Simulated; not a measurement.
# Sb2C10, r2SCAN with spin-orbit coupling: a self-consistent calculation at fixed positions

Program: an electronic-structure code (development build), plane waves with its own PAW datasets. The cell is a known structure type with other elements put in, at an estimated volume. It was generated, and needn't be a real material.

## Input

Lengths are in Å, energies in eV and positions fractional. Keys for the starting density, mixing and convergence are left out.

```yaml
crystal:
  lattice:
    - [5.364492, 0.0, 0.0]
    - [-2.682246, 4.645788, 0.0]
    - [0.0, 0.0, 5.744849]
  atoms:
    - { symbol: Sb, position: [0.6667, 0.3333, 0.75] }
    - { symbol: Sb, position: [0.3334, 0.6667, 0.25] }
    - { symbol: C, position: [0.84346, 0.68692, 0.75] }
    - { symbol: C, position: [0.15654, 0.84346, 0.25] }
    - { symbol: C, position: [0.31308, 0.15654, 0.75] }
    - { symbol: C, position: [0.15654, 0.31308, 0.25] }
    - { symbol: C, position: [0.84346, 0.15654, 0.75] }
    - { symbol: C, position: [0.68692, 0.84346, 0.25] }
    - { symbol: C, position: [0.6667, 0.3333, 0.4561] }
    - { symbol: C, position: [0.3334, 0.6667, 0.9561] }
    - { symbol: C, position: [0.6667, 0.3333, 0.0439] }
    - { symbol: C, position: [0.3333, 0.6666, 0.5439] }
kpoints:
  mp_grid: { grid: [4, 4, 3], shift: [0.0, 0.0, 0.0] }
magnetization:
  noncollinear: true
  spin_orbit: true
scf:
  occupations: { method: fermi_dirac }
hamiltonian:
  pseudopotentials: { kind: paw_fr }
  xc: r2scan
basis:
  ecutwfc: 500
```

## Result

- Free energy: -15402.3641 eV per cell, -1283.5303 eV per atom (its zero depends on the PAW datasets)
- Energy extrapolated to zero smearing: -15402.2513 eV per cell
- Valence electrons: 70
- k-points at the start of the run: 26
- Spin: spinor wavefunctions, with every site's spin moment under 0.01 μB

Electrons near each atom are the smooth valence density's integral over a sphere (radii in Å: Sb 1.40, C 1.06). The spheres may overlap, only waves up to 11 Å⁻¹ are summed, and the values aren't ionic charges.

| Atom | Electrons |
|---|---|
| Sb 1 | 16.78 |
| Sb 2 | 16.78 |
| C 3 | 3.78 |
| C 4 | 3.78 |
| C 5 | 3.78 |
| C 6 | 3.78 |
| C 7 | 3.78 |
| C 8 | 3.78 |
| C 9 | 3.72 |
| C 10 | 3.72 |
| C 11 | 3.72 |
| C 12 | 3.72 |

Long-wave Fourier components of the smooth valence density, as its integral over the cell times exp(-iG·r), in electrons:

| h k l | d, Å | Re | Im |
|---|---|---|---|
| 0 1 0 | 4.646 | -13.1 | 0.00 |
| 1 0 0 | 4.646 | -13.2 | 0.00 |
| 1 -1 0 | 4.646 | -13.2 | 0.01 |
| 0 1 1 | 3.612 | 18.9 | 0.00 |
| 0 1 -1 | 3.612 | -18.9 | 0.00 |
| 1 0 1 | 3.612 | -18.9 | 0.01 |
| 1 0 -1 | 3.612 | 18.9 | 0.00 |
| 1 -1 1 | 3.612 | 18.9 | 0.00 |
| 1 -1 -1 | 3.612 | -18.9 | 0.00 |
| 0 0 2 | 2.872 | -22.5 | 0.00 |
| 1 1 0 | 2.682 | 20.2 | -0.01 |
| 1 -2 0 | 2.682 | 20.2 | -0.01 |
| 2 -1 0 | 2.682 | 20.2 | -0.01 |
| 0 1 2 | 2.443 | 2.02 | 0.00 |

A later search on this cell and these settings reached a state 28 meV per atom lower, so the state above isn't the ground state.
